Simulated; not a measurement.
# Bi2Te2S, BLYP: a self-consistent calculation at fixed positions

Program: an electronic-structure code (development build), plane waves with its own PAW datasets. The cell is strained, with displaced atoms. It was generated, and needn't be a real material.

## Input

Lengths are in Å, energies in eV and positions fractional. Keys for the starting density, mixing and convergence are left out.

```yaml
crystal:
  lattice:
    - [0.928365, -4.21401, 0.111991]
    - [0.919142, -1.913964, -3.647941]
    - [9.511324, 4.181854, -0.105494]
  atoms:
    - { symbol: Bi, position: [0.715088, 0.686525, 0.196073] }
    - { symbol: Bi, position: [0.280154, 0.356009, 0.816781] }
    - { symbol: Te, position: [0.67598, 0.177354, 0.360172] }
    - { symbol: Te, position: [0.381108, 0.81633, 0.638414] }
    - { symbol: S, position: [5.4e-05, 0.987025, 0.020122] }
kpoints:
  mp_grid: { grid: [5, 5, 2], shift: [0.0, 0.5, 0.5] }
magnetization:
  spin_polarized: false
scf:
  occupations: { method: fermi_dirac }
  lower_state_search: "off"
hamiltonian:
  pseudopotentials: { kind: paw }
  xc: blyp
basis:
  ecutwfc: 420
```

## Result

- Free energy: -39751.6379 eV per cell, -7950.3276 eV per atom (its zero depends on the PAW datasets)
- Energy extrapolated to zero smearing: -39751.6299 eV per cell
- Valence electrons: 68
- k-points at the start of the run: 25
- Spin: not polarised

Electrons near each atom are the smooth valence density's integral over a sphere (radii in Å: Bi 1.40, Te 1.40, S 1.32). The spheres may overlap, only waves up to 11 Å⁻¹ are summed, and the values aren't ionic charges.

| Atom | Electrons |
|---|---|
| Bi 1 | 12.79 |
| Bi 2 | 12.69 |
| Te 3 | 14.23 |
| Te 4 | 14.10 |
| S 5 | 5.18 |

Long-wave Fourier components of the smooth valence density, as its integral over the cell times exp(-iG·r), in electrons:

| h k l | d, Å | Re | Im |
|---|---|---|---|
| 0 0 1 | 10.095 | -3.50 | -1.22 |
| 0 0 2 | 5.047 | -16.7 | 0.16 |
| 1 0 -1 | 3.782 | -20.3 | 0.32 |
| 1 0 0 | 3.709 | -13.3 | 2.35 |
| 0 1 0 | 3.698 | 3.27 | 1.73 |
| 1 1 0 | 3.637 | -0.19 | 0.31 |
| 0 1 1 | 3.635 | -6.42 | -2.64 |
| 1 1 -1 | 3.534 | -11.0 | 3.60 |
| 1 0 -2 | 3.395 | 12.0 | -3.56 |
| 0 0 3 | 3.365 | 5.14 | 0.94 |
| 0 1 -1 | 3.330 | -5.35 | 2.42 |
| 1 1 1 | 3.320 | -4.67 | 1.09 |
| 1 0 1 | 3.243 | 37.0 | -4.22 |
| 0 1 2 | 3.196 | 34.8 | -3.41 |

This state isn't known to be the ground state.
